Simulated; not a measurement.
# Rb4Cu2Cl8, PBE: a self-consistent calculation at fixed positions

Program: an electronic-structure code (development build), plane waves with its own PAW datasets. The cell is a slab in vacuum. It was generated, and needn't be a real material.

## Input

Lengths are in Å, energies in eV and positions fractional. Keys for the starting density, mixing and convergence are left out.

```yaml
crystal:
  lattice:
    - [9.091351, 0.0, 0.0]
    - [-3.13725, -6.365861, 0.0]
    - [0.0, 0.0, 22.70173468]
  atoms:
    - { symbol: Rb, position: [0.719163, 0.389006, 0.53434898] }
    - { symbol: Rb, position: [0.274302, 0.139057, 0.37442073] }
    - { symbol: Rb, position: [0.283391, 0.652874, 0.55230886] }
    - { symbol: Rb, position: [0.730184, 0.882755, 0.38306223] }
    - { symbol: Cu, position: [0.998444, 0.014132, 0.53174165] }
    - { symbol: Cu, position: [0.969457, 0.484567, 0.39273602] }
    - { symbol: Cl, position: [0.963795, 0.208423, 0.46719214] }
    - { symbol: Cl, position: [0.997661, 0.264428, 0.62557927] }
    - { symbol: Cl, position: [0.99374, 0.809672, 0.60511151] }
    - { symbol: Cl, position: [0.995755, 0.716282, 0.44460274] }
    - { symbol: Cl, position: [0.306501, 0.173384, 0.53426494] }
    - { symbol: Cl, position: [0.717113, 0.375177, 0.38052582] }
    - { symbol: Cl, position: [0.692923, 0.835367, 0.54592623] }
    - { symbol: Cl, position: [0.323108, 0.652194, 0.37966237] }
kpoints:
  mp_grid: { grid: [3, 3, 1], shift: [0.0, 0.5, 0.0] }
magnetization:
  spin_polarized: false
scf:
  occupations: { method: methfessel_paxton, width: 0.0732 }
  lower_state_search: "off"
hamiltonian:
  pseudopotentials: { kind: paw }
  xc: pbe
efield:
  axis: 3
  dipole_correction: true
basis:
  ecutwfc: 420
```

## Result

- Free energy: -34970.8294 eV per cell, -2497.9164 eV per atom (its zero depends on the PAW datasets)
- Energy extrapolated to zero smearing: -34970.8311 eV per cell
- Valence electrons: 130
- k-points at the start of the run: 5
- Spin: not polarised

Electrons near each atom are the smooth valence density's integral over a sphere (radii in Å: Rb 1.40, Cu 1.40, Cl 1.28). The spheres may overlap, only waves up to 11 Å⁻¹ are summed, and the values aren't ionic charges.

| Atom | Electrons |
|---|---|
| Rb 1 | 7.45 |
| Rb 2 | 7.43 |
| Rb 3 | 7.43 |
| Rb 4 | 7.45 |
| Cu 5 | 18.53 |
| Cu 6 | 18.97 |
| Cl 7 | 6.31 |
| Cl 8 | 6.06 |
| Cl 9 | 6.15 |
| Cl 10 | 6.48 |
| Cl 11 | 6.17 |
| Cl 12 | 6.31 |
| Cl 13 | 6.16 |
| Cl 14 | 6.16 |

Long-wave Fourier components of the smooth valence density, as its integral over the cell times exp(-iG·r), in electrons:

| h k l | d, Å | Re | Im |
|---|---|---|---|
| 0 0 1 | 22.702 | -110 | -15.9 |
| 0 0 2 | 11.351 | 61.7 | 19.6 |
| 1 0 0 | 8.155 | 47.5 | 6.14 |
| 1 0 1 | 7.675 | -38.6 | -5.43 |
| 1 0 -1 | 7.675 | -43.9 | -5.55 |
| 0 0 3 | 7.567 | -9.74 | -6.87 |
| 1 -1 0 | 6.640 | 2.93 | 0.71 |
| 1 0 2 | 6.623 | 20.6 | 5.43 |
| 1 0 -2 | 6.623 | 29.9 | 1.88 |
| 1 -1 1 | 6.373 | -9.05 | 13.5 |
| 1 -1 -1 | 6.373 | -2.02 | -14.2 |
| 0 1 0 | 6.366 | 0.13 | -2.43 |
| 0 1 1 | 6.129 | -3.34 | 15.0 |
| 0 1 -1 | 6.129 | -2.68 | -11.4 |

This state isn't known to be the ground state.
